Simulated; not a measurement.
# Ge, PBE: a self-consistent calculation at fixed positions

Program: an electronic-structure code (development build), plane waves with its own PAW datasets. The system is an isolated atom, molecule or cluster in a periodic box.

## Input

Lengths are in Å, energies in eV and positions fractional. Keys for the starting density, mixing and convergence are left out.

```yaml
crystal:
  lattice:
    - [10.594962, 0.0, 0.0]
    - [0.0, 10.215242, 0.0]
    - [0.0, 0.0, 10.215699]
  atoms:
    - { symbol: Ge, position: [0.447855, 0.033384, 0.508708] }
kpoints:
  mp_grid: { grid: [1, 1, 1], shift: [0.0, 0.0, 0.0] }
magnetization:
  spin_polarized: false
scf:
  occupations: { method: fermi_dirac }
  lower_state_search: "off"
hamiltonian:
  pseudopotentials: { kind: paw }
  xc: pbe
basis:
  ecutwfc: 420
```

## Result

- Free energy: -4290.8529 eV per cell, -4290.8529 eV per atom (its zero depends on the PAW datasets)
- Energy extrapolated to zero smearing: -4290.6619 eV per cell
- Valence electrons: 14
- k-points at the start of the run: 1
- Spin: not polarised

Electrons near each atom are the smooth valence density's integral over a sphere (radii in Å: Ge 1.40). The spheres may overlap, only waves up to 11 Å⁻¹ are summed, and the values aren't ionic charges.

| Atom | Electrons |
|---|---|
| Ge 1 | 12.31 |

Long-wave Fourier components of the smooth valence density, as its integral over the cell times exp(-iG·r), in electrons:

| h k l | d, Å | Re | Im |
|---|---|---|---|
| 1 0 0 | 10.595 | -12.7 | -4.32 |
| 0 0 1 | 10.216 | -13.4 | 0.73 |
| 0 1 0 | 10.215 | 13.1 | -2.79 |
| 1 0 1 | 7.354 | 12.4 | 3.47 |
| 1 0 -1 | 7.354 | 11.9 | 4.80 |
| 1 1 0 | 7.354 | -12.8 | -1.51 |
| 1 -1 0 | 7.354 | -11.0 | -6.58 |
| 0 1 1 | 7.223 | -12.4 | 3.35 |
| 0 1 -1 | 7.223 | -12.7 | 1.98 |
| 1 1 1 | 5.968 | 12.3 | 0.78 |
| 1 1 -1 | 5.968 | 12.2 | 2.12 |
| 1 -1 1 | 5.968 | 11.0 | 5.74 |
| 1 -1 -1 | 5.968 | 10.3 | 6.90 |
| 2 0 0 | 5.298 | 9.52 | 7.32 |

This state isn't known to be the ground state.
